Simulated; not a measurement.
# Ca4Sb4Pt4, r2SCAN: a self-consistent calculation at fixed positions

Program: an electronic-structure code (development build), plane waves with its own PAW datasets. The cell is a known structure type with other elements put in, at an estimated volume. It was generated, and needn't be a real material.

## Input

Lengths are in Å, energies in eV and positions fractional. Keys for the starting density, mixing and convergence are left out.

```yaml
crystal:
  lattice:
    - [7.461725, 0.0, 0.0]
    - [0.0, 4.443347, 0.0]
    - [0.0, 0.0, 8.124839]
  atoms:
    - { symbol: Ca, position: [0.0173, 0.25, 0.6967] }
    - { symbol: Ca, position: [0.4827, 0.75, 0.1967] }
    - { symbol: Ca, position: [0.5173, 0.25, 0.8033] }
    - { symbol: Ca, position: [0.9827, 0.75, 0.3033] }
    - { symbol: Sb, position: [0.2592, 0.25, 0.3887] }
    - { symbol: Sb, position: [0.2408, 0.75, 0.8887] }
    - { symbol: Sb, position: [0.7592, 0.25, 0.1113] }
    - { symbol: Sb, position: [0.7408, 0.75, 0.6113] }
    - { symbol: Pt, position: [0.144, 0.25, 0.0661] }
    - { symbol: Pt, position: [0.356, 0.75, 0.5661] }
    - { symbol: Pt, position: [0.644, 0.25, 0.4339] }
    - { symbol: Pt, position: [0.856, 0.75, 0.9339] }
kpoints:
  mp_grid: { grid: [3, 4, 3], shift: [0.0, 0.0, 0.0] }
magnetization:
  spin_polarized: false
scf:
  occupations: { method: fermi_dirac }
  lower_state_search: "off"
hamiltonian:
  pseudopotentials: { kind: paw }
  xc: r2scan
basis:
  ecutwfc: 500
```

## Result

- Free energy: -83441.7788 eV per cell, -6953.4816 eV per atom (its zero depends on the PAW datasets)
- Energy extrapolated to zero smearing: -83441.6644 eV per cell
- Valence electrons: 172
- k-points at the start of the run: 12
- Spin: not polarised

Electrons near each atom are the smooth valence density's integral over a sphere (radii in Å: Ca 1.40, Sb 1.40, Pt 1.40). The spheres may overlap, only waves up to 11 Å⁻¹ are summed, and the values aren't ionic charges.

| Atom | Electrons |
|---|---|
| Ca 1 | 8.49 |
| Ca 2 | 8.49 |
| Ca 3 | 8.49 |
| Ca 4 | 8.49 |
| Sb 5 | 13.25 |
| Sb 6 | 13.25 |
| Sb 7 | 13.25 |
| Sb 8 | 13.25 |
| Pt 9 | 16.98 |
| Pt 10 | 16.98 |
| Pt 11 | 16.98 |
| Pt 12 | 16.98 |

Long-wave Fourier components of the smooth valence density, as its integral over the cell times exp(-iG·r), in electrons:

| h k l | d, Å | Re | Im |
|---|---|---|---|
| 1 0 1 | 5.496 | 26.5 | 0.00 |
| 1 0 -1 | 5.496 | 26.5 | 0.00 |
| 0 0 2 | 4.062 | 22.4 | 0.00 |
| 0 1 1 | 3.898 | -23.5 | 0.00 |
| 0 1 -1 | 3.898 | 23.5 | 0.00 |
| 2 0 0 | 3.731 | -28.0 | 0.00 |
| 1 0 2 | 3.568 | 8.85 | 0.00 |
| 1 0 -2 | 3.568 | -8.85 | 0.00 |
| 1 1 1 | 3.455 | -4.23 | 0.00 |
| 1 1 -1 | 3.455 | -4.23 | 0.00 |
| 1 -1 1 | 3.455 | 4.23 | 0.00 |
| 1 -1 -1 | 3.455 | 4.23 | 0.00 |
| 2 0 1 | 3.390 | -11.1 | 0.00 |
| 2 0 -1 | 3.390 | 11.1 | 0.00 |

This state isn't known to be the ground state.
